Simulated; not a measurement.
# Ta4O10, PBE: a self-consistent calculation at fixed positions

Program: an electronic-structure code (development build), plane waves with its own PAW datasets. The cell is strained, with displaced atoms. It was generated, and needn't be a real material.

## Input

Lengths are in Å, energies in eV and positions fractional. Keys for the starting density, mixing and convergence are left out.

```yaml
crystal:
  lattice:
    - [6.36897225, 2.3812636, -0.06629226]
    - [6.43462899, -2.5542123, -0.20711713]
    - [1.47846126, -0.17385639, -5.40462326]
  atoms:
    - { symbol: Ta, position: [0.38612582, 0.88328899, 0.7510139] }
    - { symbol: Ta, position: [0.0804717, 0.62439706, 0.75629775] }
    - { symbol: Ta, position: [0.60075123, 0.13640822, 0.24037695] }
    - { symbol: Ta, position: [0.89299796, 0.38432619, 0.22769741] }
    - { symbol: O, position: [0.09476841, 0.89981287, 0.74529127] }
    - { symbol: O, position: [0.88504312, 0.10580762, 0.23702379] }
    - { symbol: O, position: [0.44624588, 0.32815084, 0.01199996] }
    - { symbol: O, position: [0.6757276, 0.53688014, 0.51208269] }
    - { symbol: O, position: [0.56636523, 0.65408337, 0.99956735] }
    - { symbol: O, position: [0.33436564, 0.44613224, 0.52135798] }
    - { symbol: O, position: [0.73941044, 0.8640194, 0.64342392] }
    - { symbol: O, position: [0.13663286, 0.27555792, 0.84064057] }
    - { symbol: O, position: [0.26635439, 0.12393328, 0.36230956] }
    - { symbol: O, position: [0.85180114, 0.72201421, 0.13690794] }
kpoints:
  mp_grid: { grid: [4, 4, 4], shift: [0.5, 0.5, 0.0] }
magnetization:
  spin_polarized: false
scf:
  occupations: { method: cold, width: 0.0256 }
  lower_state_search: "off"
hamiltonian:
  pseudopotentials: { kind: paw }
  xc: pbe
basis:
  ecutwfc: 420
```

## Result

- Free energy: -45410.6889 eV per cell, -3243.6206 eV per atom (its zero depends on the PAW datasets)
- Energy extrapolated to zero smearing: -45410.6889 eV per cell
- Valence electrons: 112
- k-points at the start of the run: 32
- Spin: not polarised

Electrons near each atom are the smooth valence density's integral over a sphere (radii in Å: Ta 1.40, O 0.95). The spheres may overlap, only waves up to 11 Å⁻¹ are summed, and the values aren't ionic charges.

| Atom | Electrons |
|---|---|
| Ta 1 | 12.38 |
| Ta 2 | 12.81 |
| Ta 3 | 13.47 |
| Ta 4 | 12.06 |
| O 5 | 5.80 |
| O 6 | 5.91 |
| O 7 | 6.38 |
| O 8 | 5.74 |
| O 9 | 6.08 |
| O 10 | 5.88 |
| O 11 | 5.94 |
| O 12 | 5.77 |
| O 13 | 5.79 |
| O 14 | 5.74 |

Long-wave Fourier components of the smooth valence density, as its integral over the cell times exp(-iG·r), in electrons:

| h k l | d, Å | Re | Im |
|---|---|---|---|
| 1 1 0 | 6.139 | -10.0 | -0.23 |
| 0 0 1 | 5.365 | 2.16 | 1.48 |
| 1 1 1 | 4.764 | -1.13 | -1.72 |
| 0 1 0 | 4.590 | -2.29 | -1.14 |
| 1 0 0 | 4.557 | 0.18 | 2.06 |
| 0 1 1 | 3.798 | -27.7 | -0.42 |
| 1 1 -1 | 3.569 | -0.47 | 1.17 |
| 1 0 1 | 3.568 | 23.1 | 4.09 |
| 1 0 -1 | 3.386 | -21.1 | -0.02 |
| 0 1 -1 | 3.243 | 21.9 | -0.28 |
| 1 2 0 | 3.164 | 4.71 | -0.83 |
| 2 1 0 | 3.133 | -0.21 | 0.51 |
| 1 2 1 | 3.093 | 20.4 | -0.84 |
| 2 2 0 | 3.069 | -25.5 | -0.11 |

This state isn't known to be the ground state.
